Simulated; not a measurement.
# S8CrMo6, r2SCAN +U: a self-consistent calculation at fixed positions

Program: an electronic-structure code (development build), plane waves with its own PAW datasets. The cell is a known structure type with other elements put in, at an estimated volume. It was generated, and needn't be a real material.

## Input

Lengths are in Å, energies in eV and positions fractional. Keys for the starting density, mixing and convergence are left out.

```yaml
crystal:
  lattice:
    - [6.50972915, 0.0, 0.0]
    - [0.03408998, 6.50963892, 0.0]
    - [0.03408998, 0.03390953, 6.50954971]
  atoms:
    - { symbol: S, position: [0.37939, 0.12593, 0.74358] }
    - { symbol: S, position: [0.74358, 0.37939, 0.12593] }
    - { symbol: S, position: [0.12593, 0.74358, 0.37939] }
    - { symbol: S, position: [0.62061, 0.87407, 0.25642] }
    - { symbol: S, position: [0.25642, 0.62061, 0.87407] }
    - { symbol: S, position: [0.87407, 0.25642, 0.62061] }
    - { symbol: S, position: [0.24117, 0.24117, 0.24117] }
    - { symbol: S, position: [0.75883, 0.75883, 0.75883] }
    - { symbol: Cr, position: [0.0, 0.0, 0.0] }
    - { symbol: Mo, position: [0.22509, 0.41632, 0.56109] }
    - { symbol: Mo, position: [0.56109, 0.22509, 0.41632] }
    - { symbol: Mo, position: [0.41632, 0.56109, 0.22509] }
    - { symbol: Mo, position: [0.77491, 0.58368, 0.43891] }
    - { symbol: Mo, position: [0.43891, 0.77491, 0.58368] }
    - { symbol: Mo, position: [0.58368, 0.43891, 0.77491] }
kpoints:
  mp_grid: { grid: [3, 3, 3], shift: [0.0, 0.0, 0.0] }
magnetization:
  spin_polarized: false
scf:
  occupations: { method: fermi_dirac }
  lower_state_search: "off"
hamiltonian:
  pseudopotentials: { kind: paw }
  xc: r2scan
  hubbard:
    projectors: all-electron-ortho-atomic
    sites:
      - { species: Cr, l: d, u_eff: 5.12 }
      - { species: Mo, l: d, u_eff: 3.77 }
basis:
  ecutwfc: 500
```

## Result

- Free energy: -40413.6970 eV per cell, -2694.2465 eV per atom (its zero depends on the PAW datasets)
- Energy extrapolated to zero smearing: -40413.5642 eV per cell
- Valence electrons: 146
- k-points at the start of the run: 6
- Spin: not polarised

Electrons near each atom are the smooth valence density's integral over a sphere (radii in Å: S 1.32, Cr 1.40, Mo 1.40). The spheres may overlap, only waves up to 11 Å⁻¹ are summed, and the values aren't ionic charges.

| Atom | Electrons |
|---|---|
| S 1 | 5.54 |
| S 2 | 5.54 |
| S 3 | 5.54 |
| S 4 | 5.54 |
| S 5 | 5.54 |
| S 6 | 5.54 |
| S 7 | 5.59 |
| S 8 | 5.59 |
| Cr 9 | 12.42 |
| Mo 10 | 12.96 |
| Mo 11 | 12.96 |
| Mo 12 | 12.96 |
| Mo 13 | 12.96 |
| Mo 14 | 12.96 |
| Mo 15 | 12.96 |

Eigenvalues of the Hubbard occupation matrices (for one spin):

- Cr 9 3d: 0.06 0.06 0.14 0.99 0.99
- Mo 10 4d: 0.38 0.41 0.58 0.60 0.62
- Mo 11 4d: 0.38 0.41 0.58 0.60 0.62
- Mo 12 4d: 0.38 0.41 0.58 0.60 0.62
- Mo 13 4d: 0.38 0.41 0.58 0.60 0.62
- Mo 14 4d: 0.38 0.41 0.58 0.60 0.62
- Mo 15 4d: 0.38 0.41 0.58 0.60 0.62

Long-wave Fourier components of the smooth valence density, as its integral over the cell times exp(-iG·r), in electrons:

| h k l | d, Å | Re | Im |
|---|---|---|---|
| 1 0 0 | 6.510 | -27.3 | 0.00 |
| 0 0 1 | 6.510 | -27.3 | 0.00 |
| 0 1 0 | 6.510 | -27.3 | 0.00 |
| 1 0 1 | 4.615 | 18.7 | 0.00 |
| 1 1 0 | 4.615 | 18.7 | 0.00 |
| 0 1 1 | 4.615 | 18.7 | 0.00 |
| 1 0 -1 | 4.591 | 17.7 | 0.00 |
| 1 -1 0 | 4.591 | 17.7 | 0.00 |
| 0 1 -1 | 4.591 | 17.7 | 0.00 |
| 1 1 1 | 3.778 | 25.5 | 0.00 |
| 1 1 -1 | 3.752 | 14.8 | 0.00 |
| 1 -1 1 | 3.752 | 14.8 | 0.00 |
| 1 -1 -1 | 3.752 | 14.8 | 0.00 |
| 2 0 0 | 3.255 | 2.55 | 0.00 |

This state isn't known to be the ground state.
